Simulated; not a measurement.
# O6Ni2Sc2, r2SCAN: a self-consistent calculation at fixed positions

Program: an electronic-structure code (development build), plane waves with its own PAW datasets. The cell is a known structure type with other elements put in, at an estimated volume. It was generated, and needn't be a real material.

## Input

Lengths are in Å, energies in eV and positions fractional. Keys for the starting density, mixing and convergence are left out.

```yaml
crystal:
  lattice:
    - [2.597274, 4.498607, 0.0]
    - [-2.597274, 4.498607, 0.0]
    - [0.0, 0.0, 4.372806]
  atoms:
    - { symbol: O, position: [0.2964, 0.8518, 0.5] }
    - { symbol: O, position: [0.8518, 0.8518, 0.5] }
    - { symbol: O, position: [0.8518, 0.2964, 0.5] }
    - { symbol: Ni, position: [0.0, 0.0, 0.25594] }
    - { symbol: Ni, position: [0.0, 0.0, 0.74406] }
    - { symbol: Sc, position: [0.3333, 0.3334, 0.5] }
    - { symbol: Sc, position: [0.6667, 0.6666, 0.0] }
    - { symbol: O, position: [0.7036, 0.1482, 0.0] }
    - { symbol: O, position: [0.1482, 0.1482, 0.0] }
    - { symbol: O, position: [0.1482, 0.7036, 0.0] }
kpoints:
  mp_grid: { grid: [4, 4, 4], shift: [0.0, 0.0, 0.0] }
magnetization:
  spin_polarized: false
scf:
  occupations: { method: fermi_dirac }
  lower_state_search: "off"
hamiltonian:
  pseudopotentials: { kind: paw }
  xc: r2scan
basis:
  ecutwfc: 500
```

## Result

- Free energy: -19380.2162 eV per cell, -1938.0216 eV per atom (its zero depends on the PAW datasets)
- Energy extrapolated to zero smearing: -19380.0886 eV per cell
- Valence electrons: 94
- k-points at the start of the run: 21
- Spin: not polarised

Electrons near each atom are the smooth valence density's integral over a sphere (radii in Å: O 0.95, Ni 1.38, Sc 1.40). The spheres may overlap, only waves up to 11 Å⁻¹ are summed, and the values aren't ionic charges.

| Atom | Electrons |
|---|---|
| O 1 | 5.89 |
| O 2 | 5.89 |
| O 3 | 5.89 |
| Ni 4 | 21.74 |
| Ni 5 | 21.74 |
| Sc 6 | 9.08 |
| Sc 7 | 9.08 |
| O 8 | 5.85 |
| O 9 | 5.85 |
| O 10 | 5.85 |

Long-wave Fourier components of the smooth valence density, as its integral over the cell times exp(-iG·r), in electrons:

| h k l | d, Å | Re | Im |
|---|---|---|---|
| 0 1 0 | 4.499 | 32.5 | -0.01 |
| 1 0 0 | 4.499 | 32.6 | -0.01 |
| 1 1 0 | 4.499 | 32.6 | 0.01 |
| 0 0 1 | 4.373 | -1.12 | 0.00 |
| 0 1 1 | 3.136 | -1.03 | 5.07 |
| 0 1 -1 | 3.136 | -1.03 | 5.07 |
| 1 0 1 | 3.136 | -1.03 | 5.08 |
| 1 0 -1 | 3.136 | -1.03 | 5.08 |
| 1 1 1 | 3.136 | -1.03 | -5.08 |
| 1 1 -1 | 3.136 | -1.03 | -5.08 |
| 1 2 0 | 2.597 | 28.6 | 0.00 |
| 1 -1 0 | 2.597 | 28.6 | 0.00 |
| 2 1 0 | 2.597 | 28.6 | 0.00 |
| 0 2 0 | 2.249 | 8.16 | 0.02 |

This state isn't known to be the ground state.
